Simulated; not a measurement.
# Mo2Ta2N2, PBEsol with spin-orbit coupling: a self-consistent calculation at fixed positions

Program: an electronic-structure code (development build), plane waves with its own PAW datasets. The cell is strained, with displaced atoms. It was generated, and needn't be a real material.

## Input

Lengths are in Å, energies in eV and positions fractional. Keys for the starting density, mixing and convergence are left out.

```yaml
crystal:
  lattice:
    - [2.968392, -0.056975, 0.000988]
    - [-0.056975, 2.973265, 0.120263]
    - [0.002501, 0.304463, 7.815196]
  atoms:
    - { symbol: Mo, position: [0.005514, 0.500277, 0.903027], spin: 2, spin_axis: [0.00032, 0.03893, 0.99924] }
    - { symbol: Mo, position: [0.520925, 0.010701, 0.099591], spin: 2, spin_axis: [0.00032, 0.03893, 0.99924] }
    - { symbol: Ta, position: [0.988295, 0.496384, 0.334127] }
    - { symbol: Ta, position: [0.511742, 0.016519, 0.663365] }
    - { symbol: "N", position: [0.995193, 0.515632, 0.619313] }
    - { symbol: "N", position: [0.482865, 0.014264, 0.385667] }
kpoints:
  mp_grid: { grid: [6, 6, 3], shift: [0.0, 0.5, 0.5] }
magnetization:
  noncollinear: true
  spin_orbit: true
scf:
  occupations: { method: fermi_dirac }
hamiltonian:
  pseudopotentials: { kind: paw_fr }
  xc: pbesol
basis:
  ecutwfc: 420
```

## Result

- Free energy: -30215.9194 eV per cell, -5035.9866 eV per atom (its zero depends on the PAW datasets)
- Energy extrapolated to zero smearing: -30215.8959 eV per cell
- Valence electrons: 64
- k-points at the start of the run: 108
- Spin: spinor wavefunctions, with every site's spin moment under 0.01 μB

Electrons near each atom are the smooth valence density's integral over a sphere (radii in Å: Mo 1.40, Ta 1.40, N 1.02). The spheres may overlap, only waves up to 11 Å⁻¹ are summed, and the values aren't ionic charges.

| Atom | Electrons |
|---|---|
| Mo 1 | 13.22 |
| Mo 2 | 13.24 |
| Ta 3 | 11.87 |
| Ta 4 | 11.89 |
| N 5 | 5.19 |
| N 6 | 5.19 |

Long-wave Fourier components of the smooth valence density, as its integral over the cell times exp(-iG·r), in electrons:

| h k l | d, Å | Re | Im |
|---|---|---|---|
| 0 0 1 | 7.796 | 1.98 | -0.15 |
| 0 0 2 | 3.898 | -0.91 | -0.27 |
| 1 0 0 | 2.967 | 0.08 | 1.45 |
| 0 1 0 | 2.965 | -0.04 | -1.28 |
| 0 1 1 | 2.847 | -0.50 | -2.12 |
| 1 0 1 | 2.776 | 0.65 | 2.39 |
| 1 0 -1 | 2.770 | -0.15 | -1.78 |
| 0 1 -1 | 2.701 | 0.06 | 2.11 |
| 0 0 3 | 2.599 | 10.6 | 0.19 |
| 0 1 2 | 2.455 | -0.08 | -14.5 |
| 1 0 2 | 2.364 | 1.18 | 13.5 |
| 1 0 -2 | 2.357 | -1.39 | -13.8 |
| 0 1 -2 | 2.275 | 0.30 | 12.9 |
| 1 -1 0 | 2.139 | -22.2 | -0.61 |

This state isn't known to be the ground state.
